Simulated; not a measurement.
# Ni4Sb4S4, r2SCAN: a self-consistent calculation at fixed positions

Program: an electronic-structure code (development build), plane waves with its own PAW datasets. The cell matches entry 1544687 of the Crystallography Open Database, at 0.998 times its volume per atom.

## Input

Lengths are in Å, energies in eV and positions fractional. Keys for the starting density, mixing and convergence are left out.

```yaml
crystal:
  lattice:
    - [5.876613, 0.0, 0.0]
    - [0.0, 5.876613, 0.0]
    - [0.0, 0.0, 5.876613]
  atoms:
    - { symbol: Ni, position: [0.976, 0.976, 0.976] }
    - { symbol: Ni, position: [0.524, 0.024, 0.476] }
    - { symbol: Ni, position: [0.476, 0.524, 0.024] }
    - { symbol: Ni, position: [0.024, 0.476, 0.524] }
    - { symbol: Sb, position: [0.375, 0.125, 0.875] }
    - { symbol: Sb, position: [0.125, 0.875, 0.375] }
    - { symbol: Sb, position: [0.875, 0.375, 0.125] }
    - { symbol: Sb, position: [0.625, 0.625, 0.625] }
    - { symbol: S, position: [0.39, 0.39, 0.39] }
    - { symbol: S, position: [0.11, 0.61, 0.89] }
    - { symbol: S, position: [0.89, 0.11, 0.61] }
    - { symbol: S, position: [0.61, 0.89, 0.11] }
kpoints:
  mp_grid: { grid: [3, 3, 3], shift: [0.5, 0.5, 0.5] }
magnetization:
  spin_polarized: false
scf:
  occupations: { method: fermi_dirac }
  lower_state_search: "off"
hamiltonian:
  pseudopotentials: { kind: paw }
  xc: r2scan
basis:
  ecutwfc: 500
```

## Result

- Free energy: -53004.8384 eV per cell, -4417.0699 eV per atom (its zero depends on the PAW datasets)
- Energy extrapolated to zero smearing: -53004.7233 eV per cell
- Valence electrons: 156
- k-points at the start of the run: 4
- Spin: not polarised

Electrons near each atom are the smooth valence density's integral over a sphere (radii in Å: Ni 1.38, Sb 1.40, S 1.32). The spheres may overlap, only waves up to 11 Å⁻¹ are summed, and the values aren't ionic charges.

| Atom | Electrons |
|---|---|
| Ni 1 | 17.94 |
| Ni 2 | 17.94 |
| Ni 3 | 17.94 |
| Ni 4 | 17.94 |
| Sb 5 | 13.22 |
| Sb 6 | 13.22 |
| Sb 7 | 13.22 |
| Sb 8 | 13.22 |
| S 9 | 5.54 |
| S 10 | 5.54 |
| S 11 | 5.54 |
| S 12 | 5.54 |

Long-wave Fourier components of the smooth valence density, as its integral over the cell times exp(-iG·r), in electrons:

| h k l | d, Å | Re | Im |
|---|---|---|---|
| 0 1 1 | 4.155 | 0.00 | -5.30 |
| 0 1 -1 | 4.155 | 0.00 | -5.30 |
| 1 0 1 | 4.155 | 0.00 | -5.30 |
| 1 0 -1 | 4.155 | 0.00 | 5.30 |
| 1 1 0 | 4.155 | 0.00 | -5.30 |
| 1 -1 0 | 4.155 | 0.00 | -5.30 |
| 1 1 1 | 3.393 | 36.3 | -10.7 |
| 1 1 -1 | 3.393 | 36.3 | 10.7 |
| 1 -1 1 | 3.393 | 36.3 | 10.7 |
| 1 -1 -1 | 3.393 | 36.3 | -10.7 |
| 0 0 2 | 2.938 | 53.6 | 0.00 |
| 0 2 0 | 2.938 | 53.6 | 0.00 |
| 2 0 0 | 2.938 | 53.6 | 0.00 |
| 0 1 2 | 2.628 | 0.00 | 30.9 |

This state isn't known to be the ground state.
